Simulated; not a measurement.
# O6Eu2Ni, PBE: a self-consistent calculation at fixed positions

Program: an electronic-structure code (development build), plane waves with its own PAW datasets. The cell is a known structure type with other elements put in, then strained and with its atoms displaced. It was generated, and needn't be a real material.

## Input

Lengths are in Å, energies in eV and positions fractional. Keys for the starting density, mixing and convergence are left out.

```yaml
crystal:
  lattice:
    - [-0.001906, 5.473412, 0.018192]
    - [3.580265, -0.001238, -0.013604]
    - [1.809777, 2.718201, -5.444765]
  atoms:
    - { symbol: O, position: [0.01472, 0.023816, 0.991911] }
    - { symbol: Eu, position: [0.694429, 0.199315, 0.61641] }
    - { symbol: Eu, position: [0.292494, 0.765489, 0.416571] }
    - { symbol: Ni, position: [0.476766, 0.50808, 0.012387] }
    - { symbol: O, position: [0.102769, 0.329093, 0.318435] }
    - { symbol: O, position: [0.603879, 0.306822, 0.296957] }
    - { symbol: O, position: [0.899513, 0.638904, 0.709664] }
    - { symbol: O, position: [0.387643, 0.679024, 0.716916] }
    - { symbol: O, position: [0.497598, 0.010028, 0.999585] }
kpoints:
  mp_grid: { grid: [4, 5, 4], shift: [0.0, 0.0, 0.0] }
magnetization:
  spin_polarized: false
scf:
  occupations: { method: fermi_dirac }
  lower_state_search: "off"
hamiltonian:
  pseudopotentials: { kind: paw }
  xc: pbe
basis:
  ecutwfc: 420
```

## Result

- Free energy: -26762.3211 eV per cell, -2973.5912 eV per atom (its zero depends on the PAW datasets)
- Energy extrapolated to zero smearing: -26761.6727 eV per cell
- Valence electrons: 88
- k-points at the start of the run: 42
- Spin: not polarised

Electrons near each atom are the smooth valence density's integral over a sphere (radii in Å: O 0.95, Eu 1.40, Ni 1.38). The spheres may overlap, only waves up to 11 Å⁻¹ are summed, and the values aren't ionic charges.

| Atom | Electrons |
|---|---|
| O 1 | 5.17 |
| Eu 2 | 15.18 |
| Eu 3 | 15.18 |
| Ni 4 | 18.48 |
| O 5 | 5.64 |
| O 6 | 5.58 |
| O 7 | 5.62 |
| O 8 | 5.62 |
| O 9 | 5.81 |

Long-wave Fourier components of the smooth valence density, as its integral over the cell times exp(-iG·r), in electrons:

| h k l | d, Å | Re | Im |
|---|---|---|---|
| 0 0 1 | 5.447 | -1.36 | 1.77 |
| 1 0 0 | 4.904 | -23.3 | -3.47 |
| 1 0 1 | 4.878 | -24.2 | -0.15 |
| 0 1 1 | 3.409 | -9.26 | 1.09 |
| 0 1 0 | 3.394 | -9.53 | -0.51 |
| 1 0 -1 | 3.035 | 1.11 | -1.43 |
| 1 0 2 | 3.017 | 3.17 | -2.33 |
| 1 -1 0 | 2.997 | -8.05 | 3.86 |
| 1 1 1 | 2.995 | -3.61 | -1.25 |
| 2 0 1 | 2.737 | 21.6 | 2.73 |
| 0 0 2 | 2.723 | 12.5 | -0.91 |
| 1 -1 -1 | 2.637 | 24.9 | 3.93 |
| 1 1 2 | 2.628 | 24.2 | -2.33 |
| 1 1 0 | 2.622 | 26.1 | 2.45 |

This state isn't known to be the ground state.
